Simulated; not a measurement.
# Ir6Hf2B8, PBE: a self-consistent calculation at fixed positions

Program: an electronic-structure code (development build), plane waves with its own PAW datasets. The cell is strained, with displaced atoms. It was generated, and needn't be a real material.

## Input

Lengths are in Å, energies in eV and positions fractional. Keys for the starting density, mixing and convergence are left out.

```yaml
crystal:
  lattice:
    - [7.758421, -0.012173, -0.012496]
    - [-3.889752, 6.737654, 0.00208]
    - [-0.005773, -0.002223, 3.576396]
  atoms:
    - { symbol: Ir, position: [0.06961, 0.325895, 0.249526] }
    - { symbol: Ir, position: [0.741608, 0.069839, 0.737022] }
    - { symbol: Ir, position: [0.667853, 0.747867, 0.24634] }
    - { symbol: Ir, position: [0.930247, 0.676192, 0.765729] }
    - { symbol: Ir, position: [0.25507, 0.927388, 0.260243] }
    - { symbol: Ir, position: [0.335085, 0.257977, 0.76743] }
    - { symbol: Hf, position: [0.333435, 0.656068, 0.755463] }
    - { symbol: Hf, position: [0.665239, 0.324757, 0.241982] }
    - { symbol: B, position: [0.007537, 0.003088, 0.025124] }
    - { symbol: B, position: [0.00913, 0.002211, 0.518694] }
    - { symbol: B, position: [0.387178, 0.430071, 0.267103] }
    - { symbol: B, position: [0.964277, 0.3959, 0.736387] }
    - { symbol: B, position: [0.55408, 0.953418, 0.259702] }
    - { symbol: B, position: [0.60276, 0.558634, 0.739823] }
    - { symbol: B, position: [0.051978, 0.604873, 0.23036] }
    - { symbol: B, position: [0.43024, 0.039665, 0.750833] }
kpoints:
  mp_grid: { grid: [3, 3, 5], shift: [0.5, 0.0, 0.5] }
magnetization:
  spin_polarized: false
scf:
  occupations: { method: fermi_dirac }
  lower_state_search: "off"
hamiltonian:
  pseudopotentials: { kind: paw }
  xc: pbe
basis:
  ecutwfc: 420
```

## Result

- Free energy: -104309.1748 eV per cell, -6519.3234 eV per atom (its zero depends on the PAW datasets)
- Energy extrapolated to zero smearing: -104309.0950 eV per cell
- Valence electrons: 178
- k-points at the start of the run: 23
- Spin: not polarised

Electrons near each atom are the smooth valence density's integral over a sphere (radii in Å: Ir 1.40, Hf 1.40, B 1.15). The spheres may overlap, only waves up to 11 Å⁻¹ are summed, and the values aren't ionic charges.

| Atom | Electrons |
|---|---|
| Ir 1 | 16.33 |
| Ir 2 | 16.23 |
| Ir 3 | 16.22 |
| Ir 4 | 16.19 |
| Ir 5 | 16.33 |
| Ir 6 | 16.35 |
| Hf 7 | 24.00 |
| Hf 8 | 23.95 |
| B 9 | 2.96 |
| B 10 | 2.94 |
| B 11 | 3.09 |
| B 12 | 3.06 |
| B 13 | 3.09 |
| B 14 | 3.03 |
| B 15 | 3.03 |
| B 16 | 3.10 |

Long-wave Fourier components of the smooth valence density, as its integral over the cell times exp(-iG·r), in electrons:

| h k l | d, Å | Re | Im |
|---|---|---|---|
| 0 1 0 | 6.731 | -9.97 | -1.21 |
| 1 -1 0 | 6.731 | -10.5 | 1.44 |
| 1 0 0 | 6.713 | -11.6 | -0.81 |
| 1 -2 0 | 3.890 | 9.28 | -4.56 |
| 1 1 0 | 3.879 | 9.19 | 3.18 |
| 2 -1 0 | 3.879 | 7.51 | -2.17 |
| 0 0 1 | 3.576 | 2.32 | -0.16 |
| 0 2 0 | 3.366 | -30.3 | -0.83 |
| 2 -2 0 | 3.366 | -32.3 | 1.60 |
| 2 0 0 | 3.357 | -28.2 | -0.74 |
| 1 -1 -1 | 3.161 | 18.2 | -3.91 |
| 1 0 -1 | 3.161 | -17.9 | -0.03 |
| 0 1 -1 | 3.160 | 15.5 | 2.12 |
| 0 1 1 | 3.157 | -20.7 | -2.19 |

This state isn't known to be the ground state.
